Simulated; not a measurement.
# Y2Cr2O8, PBE: a self-consistent calculation at fixed positions

Program: an electronic-structure code (development build), plane waves with its own PAW datasets. The cell is a slab in vacuum. It was generated, and needn't be a real material.

## Input

Lengths are in Å, energies in eV and positions fractional. Keys for the starting density, mixing and convergence are left out.

```yaml
crystal:
  lattice:
    - [5.971853, 0.0, 0.0]
    - [1.550294, -5.700136, 0.0]
    - [0.0, 0.0, 20.44993271]
  atoms:
    - { symbol: "Y", position: [0.263966, 0.261796, 0.52991098] }
    - { symbol: "Y", position: [0.670391, 0.656818, 0.47324115] }
    - { symbol: Cr, position: [0.049208, 0.053774, 0.41564929] }
    - { symbol: Cr, position: [0.883199, 0.875801, 0.58435071] }
    - { symbol: O, position: [0.517845, 0.511614, 0.56358018] }
    - { symbol: O, position: [0.988638, 0.62558, 0.54499865] }
    - { symbol: O, position: [0.879718, 0.868754, 0.41648508] }
    - { symbol: O, position: [0.615689, 0.983173, 0.54808872] }
    - { symbol: O, position: [0.418819, 0.410102, 0.43641095] }
    - { symbol: O, position: [0.316382, 0.930678, 0.45125119] }
    - { symbol: O, position: [0.052458, 0.059838, 0.58155562] }
    - { symbol: O, position: [0.939102, 0.312832, 0.45217966] }
kpoints:
  mp_grid: { grid: [3, 3, 1], shift: [0.0, 0.0, 0.0] }
magnetization:
  spin_polarized: false
scf:
  occupations: { method: fermi_dirac }
  lower_state_search: "off"
hamiltonian:
  pseudopotentials: { kind: paw }
  xc: pbe
efield:
  axis: 3
  dipole_correction: true
basis:
  ecutwfc: 420
```

## Result

- Free energy: -18994.9567 eV per cell, -1582.9131 eV per atom (its zero depends on the PAW datasets)
- Energy extrapolated to zero smearing: -18994.7586 eV per cell
- Valence electrons: 98
- k-points at the start of the run: 5
- Spin: not polarised

Electrons near each atom are the smooth valence density's integral over a sphere (radii in Å: Y 1.40, Cr 1.40, O 0.95). The spheres may overlap, only waves up to 11 Å⁻¹ are summed, and the values aren't ionic charges.

| Atom | Electrons |
|---|---|
| Y 1 | 8.83 |
| Y 2 | 8.88 |
| Cr 3 | 15.24 |
| Cr 4 | 15.36 |
| O 5 | 5.43 |
| O 6 | 5.73 |
| O 7 | 5.66 |
| O 8 | 5.67 |
| O 9 | 5.40 |
| O 10 | 5.65 |
| O 11 | 5.69 |
| O 12 | 5.72 |

Long-wave Fourier components of the smooth valence density, as its integral over the cell times exp(-iG·r), in electrons:

| h k l | d, Å | Re | Im |
|---|---|---|---|
| 0 0 1 | 20.450 | -89.2 | 0.01 |
| 0 0 2 | 10.225 | 65.6 | -0.07 |
| 0 0 3 | 6.817 | -33.9 | 0.21 |
| 1 0 0 | 5.763 | 18.6 | 4.38 |
| 0 1 0 | 5.700 | 17.6 | 4.29 |
| 1 0 1 | 5.546 | -19.1 | -4.64 |
| 1 0 -1 | 5.546 | -11.4 | -2.64 |
| 0 1 1 | 5.491 | -18.3 | -4.35 |
| 0 1 -1 | 5.491 | -10.3 | -2.77 |
| 0 0 4 | 5.112 | 2.52 | -0.42 |
| 1 0 2 | 5.020 | 12.9 | 3.38 |
| 1 0 -2 | 5.020 | 0.02 | 0.05 |
| 0 1 2 | 4.979 | 12.3 | 2.92 |
| 0 1 -2 | 4.979 | -1.00 | 0.38 |

This state isn't known to be the ground state.
